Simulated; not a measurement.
# Sm2Ga2Pb4, PBE: a self-consistent calculation at fixed positions

Program: an electronic-structure code (development build), plane waves with its own PAW datasets. The cell is a known structure type with other elements put in, then strained and with its atoms displaced. It was generated, and needn't be a real material.

## Input

Lengths are in Å, energies in eV and positions fractional. Keys for the starting density, mixing and convergence are left out.

```yaml
crystal:
  lattice:
    - [4.447115, 0.000176, -0.00141]
    - [2.223105, -11.402956, 0.002535]
    - [0.001418, 0.00127, -4.472859]
  atoms:
    - { symbol: Sm, position: [0.120653, 0.719562, 0.788009] }
    - { symbol: Sm, position: [0.912517, 0.259181, 0.233123] }
    - { symbol: Ga, position: [0.165695, 0.001006, 0.001452] }
    - { symbol: Ga, position: [0.817547, 0.003529, 0.494814] }
    - { symbol: Pb, position: [0.388869, 0.165892, 0.769665] }
    - { symbol: Pb, position: [0.608329, 0.80829, 0.296866] }
    - { symbol: Pb, position: [0.698086, 0.494919, 0.757601] }
    - { symbol: Pb, position: [0.217824, 0.515174, 0.26007] }
kpoints:
  mp_grid: { grid: [4, 2, 4], shift: [0.0, 0.0, 0.5] }
magnetization:
  spin_polarized: false
scf:
  occupations: { method: fermi_dirac }
  lower_state_search: "off"
hamiltonian:
  pseudopotentials: { kind: paw }
  xc: pbe
basis:
  ecutwfc: 420
```

## Result

- Free energy: -71672.5911 eV per cell, -8959.0739 eV per atom (its zero depends on the PAW datasets)
- Energy extrapolated to zero smearing: -71671.7471 eV per cell
- Valence electrons: 114
- k-points at the start of the run: 16
- Spin: not polarised

Electrons near each atom are the smooth valence density's integral over a sphere (radii in Å: Sm 1.40, Ga 1.40, Pb 1.40). The spheres may overlap, only waves up to 11 Å⁻¹ are summed, and the values aren't ionic charges.

| Atom | Electrons |
|---|---|
| Sm 1 | 13.69 |
| Sm 2 | 13.67 |
| Ga 3 | 11.97 |
| Ga 4 | 11.93 |
| Pb 5 | 12.24 |
| Pb 6 | 12.10 |
| Pb 7 | 12.07 |
| Pb 8 | 12.09 |

Long-wave Fourier components of the smooth valence density, as its integral over the cell times exp(-iG·r), in electrons:

| h k l | d, Å | Re | Im |
|---|---|---|---|
| 0 1 0 | 11.403 | 6.37 | 1.18 |
| 0 2 0 | 5.702 | 6.54 | -7.81 |
| 0 0 1 | 4.473 | 2.14 | -0.30 |
| 1 0 0 | 4.365 | 11.1 | -1.90 |
| 1 1 0 | 4.365 | 5.70 | -1.11 |
| 0 1 -1 | 4.165 | 2.39 | -1.85 |
| 0 1 1 | 4.163 | -4.04 | -2.61 |
| 1 -1 0 | 3.839 | -0.92 | 2.85 |
| 1 2 0 | 3.838 | -13.4 | -1.05 |
| 0 3 0 | 3.801 | -7.67 | -1.98 |
| 0 2 -1 | 3.520 | -17.5 | -5.46 |
| 0 2 1 | 3.518 | 13.5 | -0.42 |
| 1 -2 0 | 3.184 | 13.7 | 1.31 |
| 1 3 0 | 3.184 | 21.7 | 3.82 |

This state isn't known to be the ground state.
